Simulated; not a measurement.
# Tl4Pd2Sr2, r2SCAN: a self-consistent calculation at fixed positions

Program: an electronic-structure code (development build), plane waves with its own PAW datasets. The cell matches entry 4313943 of the Crystallography Open Database, at 1.049 times its volume per atom.

## Input

Lengths are in Å, energies in eV and positions fractional. Keys for the starting density, mixing and convergence are left out.

```yaml
crystal:
  lattice:
    - [4.567639, 0.0, 0.0]
    - [2.28382, -5.591701, 0.0]
    - [0.0, 0.0, -8.27783]
  atoms:
    - { symbol: Tl, position: [0.14675, 0.7065, 0.44842] }
    - { symbol: Tl, position: [0.85325, 0.2935, 0.94842] }
    - { symbol: Tl, position: [0.85325, 0.2935, 0.55158] }
    - { symbol: Tl, position: [0.14675, 0.7065, 0.05158] }
    - { symbol: Pd, position: [0.28169, 0.43662, 0.75] }
    - { symbol: Pd, position: [0.71831, 0.56338, 0.25] }
    - { symbol: Sr, position: [0.43484, 0.13032, 0.25] }
    - { symbol: Sr, position: [0.56516, 0.86968, 0.75] }
kpoints:
  mp_grid: { grid: [4, 3, 2], shift: [0.5, 0.5, 0.0] }
magnetization:
  spin_polarized: false
scf:
  occupations: { method: fermi_dirac, width: 0.0414 }
  lower_state_search: "off"
hamiltonian:
  pseudopotentials: { kind: paw }
  xc: r2scan
basis:
  ecutwfc: 500
```

## Result

- Free energy: -66919.9049 eV per cell, -8364.9881 eV per atom (its zero depends on the PAW datasets)
- Energy extrapolated to zero smearing: -66919.8856 eV per cell
- Valence electrons: 108
- k-points at the start of the run: 12
- Spin: not polarised

Electrons near each atom are the smooth valence density's integral over a sphere (radii in Å: Tl 1.40, Pd 1.40, Sr 1.40). The spheres may overlap, only waves up to 11 Å⁻¹ are summed, and the values aren't ionic charges.

| Atom | Electrons |
|---|---|
| Tl 1 | 11.34 |
| Tl 2 | 11.34 |
| Tl 3 | 11.34 |
| Tl 4 | 11.34 |
| Pd 5 | 17.27 |
| Pd 6 | 17.27 |
| Sr 7 | 8.00 |
| Sr 8 | 8.00 |

Long-wave Fourier components of the smooth valence density, as its integral over the cell times exp(-iG·r), in electrons:

| h k l | d, Å | Re | Im |
|---|---|---|---|
| 0 1 0 | 5.592 | -30.4 | 0.00 |
| 0 1 1 | 4.634 | 13.7 | 0.00 |
| 0 1 -1 | 4.634 | -13.7 | 0.00 |
| 1 0 0 | 4.229 | 5.10 | 0.00 |
| 1 1 0 | 4.229 | 5.11 | 0.00 |
| 0 0 2 | 4.139 | -11.9 | 0.00 |
| 1 0 1 | 3.766 | 13.5 | 0.00 |
| 1 0 -1 | 3.766 | -13.5 | 0.00 |
| 1 1 1 | 3.766 | -13.5 | 0.00 |
| 1 1 -1 | 3.766 | 13.5 | 0.00 |
| 0 1 2 | 3.327 | 9.68 | 0.00 |
| 0 1 -2 | 3.327 | 9.68 | 0.00 |
| 1 0 2 | 2.958 | 26.1 | 0.00 |
| 1 0 -2 | 2.958 | 26.1 | 0.00 |

This state isn't known to be the ground state.
